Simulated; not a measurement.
# Os4Hf4, r2SCAN with spin-orbit coupling: a self-consistent calculation at fixed positions

Program: an electronic-structure code (development build), plane waves with its own PAW datasets. The cell is strained, with displaced atoms. It was generated, and needn't be a real material.

## Input

Lengths are in Å, energies in eV and positions fractional. Keys for the starting density, mixing and convergence are left out.

```yaml
crystal:
  lattice:
    - [6.390894, 3.190166, 0.008328]
    - [0.002145, 6.376041, 0.005778]
    - [0.002719, 0.002889, 3.184476]
  atoms:
    - { symbol: Os, position: [0.246697, 0.118868, 0.483143] }
    - { symbol: Os, position: [0.242614, 0.622421, 0.491703] }
    - { symbol: Os, position: [0.754239, 0.372933, 0.53637] }
    - { symbol: Os, position: [0.7469, 0.87758, 0.530076] }
    - { symbol: Hf, position: [0.006232, 0.00155, 0.981656] }
    - { symbol: Hf, position: [0.994916, 0.499858, 0.9849] }
    - { symbol: Hf, position: [0.504357, 0.228928, 0.015574] }
    - { symbol: Hf, position: [0.499322, 0.762547, 0.995251] }
kpoints:
  mp_grid: { grid: [3, 3, 6], shift: [0.0, 0.5, 0.5] }
magnetization:
  noncollinear: true
  spin_orbit: true
scf:
  occupations: { method: fermi_dirac }
hamiltonian:
  pseudopotentials: { kind: paw_fr }
  xc: r2scan
basis:
  ecutwfc: 500
```

## Result

- Free energy: -108327.3542 eV per cell, -13540.9193 eV per atom (its zero depends on the PAW datasets)
- Energy extrapolated to zero smearing: -108327.3314 eV per cell
- Valence electrons: 168
- k-points at the start of the run: 27
- Spin: spinor wavefunctions, with every site's spin moment under 0.01 μB

Electrons near each atom are the smooth valence density's integral over a sphere (radii in Å: Os 1.40, Hf 1.40). The spheres may overlap, only waves up to 11 Å⁻¹ are summed, and the values aren't ionic charges.

| Atom | Electrons |
|---|---|
| Os 1 | 15.18 |
| Os 2 | 15.00 |
| Os 3 | 15.06 |
| Os 4 | 15.17 |
| Hf 5 | 24.41 |
| Hf 6 | 24.38 |
| Hf 7 | 24.35 |
| Hf 8 | 24.36 |

Long-wave Fourier components of the smooth valence density, as its integral over the cell times exp(-iG·r), in electrons:

| h k l | d, Å | Re | Im |
|---|---|---|---|
| 1 0 0 | 6.390 | 1.03 | 0.38 |
| 1 1 0 | 5.707 | -4.30 | -2.06 |
| 0 1 0 | 5.704 | 5.30 | -0.17 |
| 2 1 0 | 3.543 | 3.52 | -3.18 |
| 1 -1 0 | 3.541 | -5.63 | -0.77 |
| 2 0 0 | 3.195 | 33.6 | -2.29 |
| 1 2 0 | 3.188 | 33.0 | -0.55 |
| 0 0 1 | 3.184 | 33.9 | 5.11 |
| 2 2 0 | 2.853 | -1.85 | -1.69 |
| 1 0 1 | 2.852 | -5.69 | 5.24 |
| 0 2 0 | 2.852 | 1.84 | -2.03 |
| 1 0 -1 | 2.848 | 4.20 | -4.07 |
| 1 1 1 | 2.784 | -0.67 | -0.47 |
| 0 1 1 | 2.781 | 0.97 | -0.42 |

This state isn't known to be the ground state.
